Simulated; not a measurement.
# SmSn3, r2SCAN: a self-consistent calculation at fixed positions

Program: an electronic-structure code (development build), plane waves with its own PAW datasets. The cell is a known structure type with other elements put in, then strained and with its atoms displaced. It was generated, and needn't be a real material.

## Input

Lengths are in Å, energies in eV and positions fractional. Keys for the starting density, mixing and convergence are left out.

```yaml
crystal:
  lattice:
    - [4.774942, -0.060672, -0.037157]
    - [-0.060672, 4.965233, 0.017325]
    - [-0.037157, 0.017325, 4.857836]
  atoms:
    - { symbol: Sm, position: [7.4e-05, 0.998244, 0.996702] }
    - { symbol: Sn, position: [0.024379, 0.532327, 0.491227] }
    - { symbol: Sn, position: [0.508674, 0.995448, 0.50897] }
    - { symbol: Sn, position: [0.513373, 0.51788, 0.027333] }
kpoints:
  mp_grid: { grid: [4, 4, 4], shift: [0.0, 0.5, 0.0] }
magnetization:
  spin_polarized: false
scf:
  occupations: { method: methfessel_paxton, width: 0.0143 }
hamiltonian:
  pseudopotentials: { kind: paw }
  xc: r2scan
basis:
  ecutwfc: 500
```

## Result

- Free energy: -26370.9748 eV per cell, -6592.7437 eV per atom (its zero depends on the PAW datasets)
- Energy extrapolated to zero smearing: -26370.9747 eV per cell
- Valence electrons: 58
- k-points at the start of the run: 32
- Spin: not polarised

Electrons near each atom are the smooth valence density's integral over a sphere (radii in Å: Sm 1.40, Sn 1.40). The spheres may overlap, only waves up to 11 Å⁻¹ are summed, and the values aren't ionic charges.

| Atom | Electrons |
|---|---|
| Sm 1 | 13.68 |
| Sn 2 | 12.16 |
| Sn 3 | 12.17 |
| Sn 4 | 12.16 |

Long-wave Fourier components of the smooth valence density, as its integral over the cell times exp(-iG·r), in electrons:

| h k l | d, Å | Re | Im |
|---|---|---|---|
| 0 1 0 | 4.964 | 1.43 | 3.97 |
| 0 0 1 | 4.857 | 0.98 | -1.62 |
| 1 0 0 | 4.773 | 1.02 | -0.15 |
| 1 -1 0 | 3.484 | 0.69 | 0.43 |
| 0 1 1 | 3.483 | 0.91 | 1.81 |
| 0 1 -1 | 3.460 | 0.38 | -3.71 |
| 1 0 -1 | 3.431 | 0.85 | 0.90 |
| 1 1 0 | 3.399 | 0.97 | 1.76 |
| 1 0 1 | 3.379 | 0.86 | 2.35 |
| 1 -1 -1 | 2.853 | 31.4 | 1.02 |
| 1 -1 1 | 2.810 | 30.9 | -1.29 |
| 1 1 -1 | 2.793 | 30.2 | -3.07 |
| 1 1 1 | 2.777 | 29.8 | -5.33 |
| 0 2 0 | 2.482 | 26.6 | -3.59 |

This state isn't known to be the ground state.
